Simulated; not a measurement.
# BaAlGeH, a composed functional: a self-consistent calculation at fixed positions

Program: an electronic-structure code (development build), plane waves with its own PAW datasets. The cell is a known structure type with other elements put in, at an estimated volume, with no exact symmetry. It was generated, and needn't be a real material.

## Input

Lengths are in Å, energies in eV and positions fractional. Keys for the starting density, mixing and convergence are left out.

```yaml
crystal:
  lattice:
    - [2.08131777, 3.83462459, -0.03137933]
    - [-2.15673512, 3.87816734, 0.12035695]
    - [-0.18216262, 0.06167221, 5.32241418]
  atoms:
    - { symbol: Ba, position: [0.999223, 0.053896, 0.998943] }
    - { symbol: Al, position: [0.65277, 0.690396, 0.526126] }
    - { symbol: Ge, position: [0.345661, 0.325954, 0.449294] }
    - { symbol: H, position: [0.703188, 0.653922, 0.87591] }
kpoints:
  mp_grid: { grid: [5, 5, 4], shift: [0.0, 0.0, 0.5] }
magnetization:
  spin_polarized: false
scf:
  occupations: { method: fermi_dirac, width: 0.0511 }
  lower_state_search: "off"
hamiltonian:
  pseudopotentials: { kind: paw }
  xc: { exchange: pbe, correlation: lyp }
basis:
  ecutwfc: 420
```

## Result

- Free energy: -10795.3709 eV per cell, -2698.8427 eV per atom (its zero depends on the PAW datasets)
- Energy extrapolated to zero smearing: -10795.3709 eV per cell
- Valence electrons: 28
- k-points at the start of the run: 50
- Spin: not polarised

Electrons near each atom are the smooth valence density's integral over a sphere (radii in Å: Ba 1.40, Al 1.40, Ge 1.40, H 0.66). The spheres may overlap, only waves up to 11 Å⁻¹ are summed, and the values aren't ionic charges.

| Atom | Electrons |
|---|---|
| Ba 1 | 7.41 |
| Al 2 | 2.16 |
| Ge 3 | 13.11 |
| H 4 | 0.70 |

Long-wave Fourier components of the smooth valence density, as its integral over the cell times exp(-iG·r), in electrons:

| h k l | d, Å | Re | Im |
|---|---|---|---|
| 0 0 1 | 5.311 | -6.03 | -2.87 |
| 1 1 0 | 3.855 | -1.72 | 6.59 |
| 0 1 0 | 3.738 | -1.41 | -9.70 |
| 1 0 0 | 3.679 | -2.26 | -7.33 |
| 0 1 1 | 3.167 | 4.50 | 8.27 |
| 1 1 1 | 3.153 | 11.4 | -8.46 |
| 1 0 -1 | 3.098 | 12.4 | 6.30 |
| 1 1 -1 | 3.088 | 4.55 | -10.5 |
| 0 1 -1 | 2.958 | 10.4 | 5.99 |
| 1 0 1 | 2.956 | 5.53 | 9.22 |
| 0 0 2 | 2.656 | 10.1 | 6.01 |
| 0 1 2 | 2.243 | 2.32 | -8.64 |
| 1 2 0 | 2.215 | 9.56 | -0.86 |
| 1 1 2 | 2.210 | -5.13 | 2.44 |

This state isn't known to be the ground state.
